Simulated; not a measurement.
# GeBaAg2Se4, RPBE: a self-consistent calculation at fixed positions

Program: an electronic-structure code (development build), plane waves with its own PAW datasets. The cell is a slab in vacuum. It was generated, and needn't be a real material.

## Input

Lengths are in Å, energies in eV and positions fractional. Keys for the starting density, mixing and convergence are left out.

```yaml
crystal:
  lattice:
    - [6.51872, 0.0, 0.0]
    - [2.797061, 5.756278, 0.0]
    - [0.0, 0.0, 21.61971236]
  atoms:
    - { symbol: Ge, position: [0.725181, 0.737606, 0.51765364] }
    - { symbol: Ba, position: [0.982461, 0.060269, 0.39315972] }
    - { symbol: Ag, position: [0.381526, 0.337921, 0.4798524] }
    - { symbol: Ag, position: [0.090328, 0.123574, 0.57725343] }
    - { symbol: Se, position: [0.767724, 0.108302, 0.52603723] }
    - { symbol: Se, position: [0.920718, 0.573793, 0.44087507] }
    - { symbol: Se, position: [0.346074, 0.753913, 0.52339844] }
    - { symbol: Se, position: [0.890034, 0.527851, 0.60684028] }
kpoints:
  mp_grid: { grid: [3, 3, 1], shift: [0.0, 0.5, 0.0] }
magnetization:
  spin_polarized: false
scf:
  occupations: { method: fermi_dirac }
  lower_state_search: "off"
hamiltonian:
  pseudopotentials: { kind: paw }
  xc: rpbe
efield:
  axis: 3
  dipole_correction: true
  amplitude: -0.259
basis:
  ecutwfc: 420
```

## Result

- Free energy: -47359.4080 eV per cell, -5919.9260 eV per atom (its zero depends on the PAW datasets)
- Energy extrapolated to zero smearing: -47359.3782 eV per cell
- Valence electrons: 126
- k-points at the start of the run: 5
- Spin: not polarised

Electrons near each atom are the smooth valence density's integral over a sphere (radii in Å: Ge 1.40, Ba 1.40, Ag 1.40, Se 1.40). The spheres may overlap, only waves up to 11 Å⁻¹ are summed, and the values aren't ionic charges.

| Atom | Electrons |
|---|---|
| Ge 1 | 13.39 |
| Ba 2 | 7.33 |
| Ag 3 | 17.96 |
| Ag 4 | 18.18 |
| Se 5 | 15.14 |
| Se 6 | 15.33 |
| Se 7 | 15.04 |
| Se 8 | 15.09 |

Long-wave Fourier components of the smooth valence density, as its integral over the cell times exp(-iG·r), in electrons:

| h k l | d, Å | Re | Im |
|---|---|---|---|
| 0 0 1 | 21.620 | -115 | 11.2 |
| 0 0 2 | 10.810 | 87.8 | -19.0 |
| 0 0 3 | 7.207 | -53.9 | 21.2 |
| 1 0 0 | 5.863 | 23.9 | 11.0 |
| 0 1 0 | 5.756 | -6.93 | -2.11 |
| 1 0 1 | 5.659 | -19.3 | -4.27 |
| 1 0 -1 | 5.659 | -15.7 | -14.2 |
| 0 1 1 | 5.562 | 6.67 | 1.55 |
| 0 1 -1 | 5.562 | 4.89 | 0.82 |
| 1 1 0 | 5.474 | -9.79 | -10.2 |
| 0 0 4 | 5.405 | 24.7 | -17.7 |
| 1 1 1 | 5.307 | 20.5 | 4.30 |
| 1 1 -1 | 5.307 | -4.32 | 8.81 |
| 1 0 2 | 5.154 | 3.80 | -3.00 |

This state isn't known to be the ground state.
